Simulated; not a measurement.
# WBa2ZnO5, r2SCAN +U: a self-consistent calculation at fixed positions

Program: an electronic-structure code (development build), plane waves with its own PAW datasets. The cell is a crystal's, with a point defect. It was generated, and needn't be a real material.

## Input

Lengths are in Å, energies in eV and positions fractional. Keys for the starting density, mixing and convergence are left out.

```yaml
crystal:
  lattice:
    - [0.068566, 4.015054, 4.019111]
    - [4.107986, 0.025825, 4.061852]
    - [4.178017, 4.127826, -0.044206]
  atoms:
    - { symbol: W, position: [0.998344, 0.001181, 0.999295] }
    - { symbol: Ba, position: [0.255051, 0.238227, 0.258763] }
    - { symbol: Ba, position: [0.774129, 0.777038, 0.729691] }
    - { symbol: Zn, position: [0.460275, 0.523863, 0.498644] }
    - { symbol: O, position: [0.777486, 0.246279, 0.219344] }
    - { symbol: O, position: [0.183037, 0.780263, 0.251091] }
    - { symbol: O, position: [0.231746, 0.793276, 0.757824] }
    - { symbol: O, position: [0.758221, 0.235646, 0.75309] }
    - { symbol: O, position: [0.811551, 0.742779, 0.199036] }
kpoints:
  mp_grid: { grid: [4, 4, 4], shift: [0.0, 0.0, 0.5] }
magnetization:
  spin_polarized: false
scf:
  occupations: { method: fermi_dirac }
  lower_state_search: "off"
hamiltonian:
  pseudopotentials: { kind: paw }
  xc: r2scan
  hubbard:
    projectors: all-electron-ortho-atomic
    sites: [{ species: W, l: d, u_eff: 1.78 }]
basis:
  ecutwfc: 500
```

## Result

- Free energy: -28499.5377 eV per cell, -3166.6153 eV per atom (its zero depends on the PAW datasets)
- Energy extrapolated to zero smearing: -28499.5250 eV per cell
- Valence electrons: 76
- k-points at the start of the run: 32
- Spin: not polarised

Electrons near each atom are the smooth valence density's integral over a sphere (radii in Å: W 1.40, Ba 1.40, Zn 1.40, O 0.95). The spheres may overlap, only waves up to 11 Å⁻¹ are summed, and the values aren't ionic charges.

| Atom | Electrons |
|---|---|
| W 1 | 13.75 |
| Ba 2 | 7.41 |
| Ba 3 | 7.43 |
| Zn 4 | 11.11 |
| O 5 | 5.75 |
| O 6 | 5.88 |
| O 7 | 5.81 |
| O 8 | 5.72 |
| O 9 | 5.81 |

Eigenvalues of the Hubbard occupation matrices (for one spin):

- W 1 5d: 0.34 0.35 0.36 0.39 0.51

Long-wave Fourier components of the smooth valence density, as its integral over the cell times exp(-iG·r), in electrons:

| h k l | d, Å | Re | Im |
|---|---|---|---|
| 0 0 1 | 4.794 | 2.12 | -4.93 |
| 1 1 1 | 4.725 | 1.63 | 4.42 |
| 0 1 0 | 4.686 | 4.53 | 6.26 |
| 1 0 0 | 4.620 | 7.17 | 2.89 |
| 0 1 1 | 4.107 | 13.4 | 0.51 |
| 1 1 0 | 4.062 | 24.0 | 4.07 |
| 1 0 1 | 4.056 | 13.8 | 1.54 |
| 1 1 2 | 2.936 | 8.63 | 1.06 |
| 0 1 -1 | 2.901 | 16.8 | -2.03 |
| 1 2 1 | 2.888 | 17.2 | 1.07 |
| 1 0 -1 | 2.888 | 17.5 | 6.75 |
| 2 1 1 | 2.840 | 16.9 | 0.16 |
| 1 -1 0 | 2.838 | 8.21 | -1.53 |
| 0 1 2 | 2.499 | -3.11 | -1.93 |

This state isn't known to be the ground state.
